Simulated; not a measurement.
# CoO3Ba, r2SCAN: a self-consistent calculation at fixed positions

Program: an electronic-structure code (development build), plane waves with its own PAW datasets. The cell is a known structure type with other elements put in, at an estimated volume. It was generated, and needn't be a real material.

## Input

Lengths are in Å, energies in eV and positions fractional. Keys for the starting density, mixing and convergence are left out.

```yaml
crystal:
  lattice:
    - [3.79736755, 0.0, 0.0]
    - [0.0, 3.79736755, 0.0]
    - [0.0, 0.0, 3.79736755]
  atoms:
    - { symbol: Co, position: [0.0, 0.0, 0.0], spin: 5.0 }
    - { symbol: O, position: [0.5, 0.0, 0.0] }
    - { symbol: O, position: [0.0, 0.5, 0.0] }
    - { symbol: O, position: [0.0, 0.0, 0.5] }
    - { symbol: Ba, position: [0.5, 0.5, 0.5] }
kpoints:
  mp_grid: { grid: [5, 5, 5], shift: [0.0, 0.0, 0.0] }
magnetization:
  spin_polarized: true
scf:
  occupations: { method: fermi_dirac }
  lower_state_search: "off"
hamiltonian:
  pseudopotentials: { kind: paw }
  xc: r2scan
basis:
  ecutwfc: 500
```

## Result

- Free energy: -12802.9973 eV per cell, -2560.5995 eV per atom (its zero depends on the PAW datasets)
- Energy extrapolated to zero smearing: -12802.9457 eV per cell
- Valence electrons: 45
- k-points at the start of the run: 10
- Spin: collinear
- Total spin moment of the cell: about 2.6 μB

Electrons near each atom are the smooth valence density's integral over a sphere (radii in Å: Co 1.39, O 0.95, Ba 1.40). The spheres may overlap, only waves up to 11 Å⁻¹ are summed, and the values aren't ionic charges. The spin moments are the program's own, from other spheres that don't overlap.

| Atom | Electrons | Spin moment, μB |
|---|---|---|
| Co 1 | 17.82 | 2.00 |
| O 2 | 5.72 | 0.14 |
| O 3 | 5.72 | 0.14 |
| O 4 | 5.72 | 0.14 |
| Ba 5 | 7.56 | 0.03 |

Long-wave Fourier components of the smooth valence density, as the integral over the cell of the density times exp(-iG·r), in electrons:

| h k l | d, Å | Re | Im |
|---|---|---|---|
| 0 0 1 | 3.797 | 13.7 | 0.00 |
| 0 1 0 | 3.797 | 13.7 | 0.00 |
| 1 0 0 | 3.797 | 13.7 | 0.00 |
| 0 1 1 | 2.685 | 10.2 | 0.00 |
| 0 1 -1 | 2.685 | 10.2 | 0.00 |
| 1 0 1 | 2.685 | 10.2 | 0.00 |
| 1 0 -1 | 2.685 | 10.2 | 0.00 |
| 1 1 0 | 2.685 | 10.2 | 0.00 |
| 1 -1 0 | 2.685 | 10.2 | 0.00 |
| 1 1 1 | 2.192 | -1.51 | 0.00 |
| 1 1 -1 | 2.192 | -1.51 | 0.00 |
| 1 -1 1 | 2.192 | -1.51 | 0.00 |
| 1 -1 -1 | 2.192 | -1.51 | 0.00 |
| 0 0 2 | 1.899 | 18.1 | 0.00 |

This state isn't known to be the ground state.
